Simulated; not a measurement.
# Au4Se8Na4, r2SCAN: a self-consistent calculation at fixed positions

Program: an electronic-structure code (development build), plane waves with its own PAW datasets. The cell is strained, with displaced atoms. It was generated, and needn't be a real material.

## Input

Lengths are in Å, energies in eV and positions fractional. Keys for the starting density, mixing and convergence are left out.

```yaml
crystal:
  lattice:
    - [6.99564, 0.026003, -0.112605]
    - [0.031147, 8.366791, 0.019536]
    - [-1.872033, 0.008566, 6.74588]
  atoms:
    - { symbol: Au, position: [0.262181, 0.662232, 0.037876] }
    - { symbol: Au, position: [0.790935, 0.141575, 0.524998] }
    - { symbol: Au, position: [0.797003, 0.375282, 0.028058] }
    - { symbol: Au, position: [0.201251, 0.870952, 0.490881] }
    - { symbol: Se, position: [0.415195, 0.813346, 0.270573] }
    - { symbol: Se, position: [0.600663, 0.319917, 0.253325] }
    - { symbol: Se, position: [0.640421, 0.174485, 0.782573] }
    - { symbol: Se, position: [0.434527, 0.667642, 0.743183] }
    - { symbol: Na, position: [0.336654, 0.37886, 0.498032] }
    - { symbol: Na, position: [0.710217, 0.871295, 0.981086] }
    - { symbol: Na, position: [0.711292, 0.646325, 0.544945] }
    - { symbol: Na, position: [0.286836, 0.129039, 0.988954] }
    - { symbol: Se, position: [0.004406, 0.567999, 0.25371] }
    - { symbol: Se, position: [0.022942, 0.09119, 0.26782] }
    - { symbol: Se, position: [0.013682, 0.390976, 0.788797] }
    - { symbol: Se, position: [0.910277, 0.931286, 0.715934] }
kpoints:
  mp_grid: { grid: [3, 2, 3], shift: [0.0, 0.5, 0.5] }
magnetization:
  spin_polarized: false
scf:
  occupations: { method: fermi_dirac }
  lower_state_search: "off"
hamiltonian:
  pseudopotentials: { kind: paw }
  xc: r2scan
basis:
  ecutwfc: 500
```

## Result

- Free energy: -102438.4298 eV per cell, -6402.4019 eV per atom (its zero depends on the PAW datasets)
- Energy extrapolated to zero smearing: -102438.3822 eV per cell
- Valence electrons: 240
- k-points at the start of the run: 9
- Spin: not polarised

Electrons near each atom are the smooth valence density's integral over a sphere (radii in Å: Au 1.40, Se 1.40, Na 1.40). The spheres may overlap, only waves up to 11 Å⁻¹ are summed, and the values aren't ionic charges.

| Atom | Electrons |
|---|---|
| Au 1 | 18.02 |
| Au 2 | 18.14 |
| Au 3 | 18.01 |
| Au 4 | 17.81 |
| Se 5 | 15.53 |
| Se 6 | 15.17 |
| Se 7 | 15.24 |
| Se 8 | 15.00 |
| Na 9 | 8.23 |
| Na 10 | 8.31 |
| Na 11 | 8.31 |
| Na 12 | 8.21 |
| Se 13 | 14.95 |
| Se 14 | 14.97 |
| Se 15 | 14.91 |
| Se 16 | 15.26 |

Long-wave Fourier components of the smooth valence density, as the integral over the cell of the density times exp(-iG·r), in electrons:

| h k l | d, Å | Re | Im |
|---|---|---|---|
| 0 1 0 | 8.367 | 1.74 | -2.65 |
| 0 0 1 | 6.715 | -1.68 | -2.46 |
| 1 0 0 | 6.711 | 12.0 | 11.2 |
| 1 0 -1 | 5.605 | 15.7 | 2.36 |
| 1 1 0 | 5.256 | 55.2 | -7.67 |
| 0 1 1 | 5.249 | -21.5 | 2.54 |
| 0 1 -1 | 5.225 | -27.2 | -12.4 |
| 1 -1 0 | 5.213 | -42.9 | 17.2 |
| 1 1 -1 | 4.663 | -1.25 | -1.87 |
| 1 -1 -1 | 4.650 | 5.26 | -9.32 |
| 1 0 1 | 4.191 | -21.1 | -1.47 |
| 0 2 0 | 4.183 | -19.1 | 0.74 |
| 1 1 1 | 3.759 | -33.7 | -10.7 |
| 1 -1 1 | 3.735 | -45.6 | 14.5 |

This state isn't known to be the ground state.
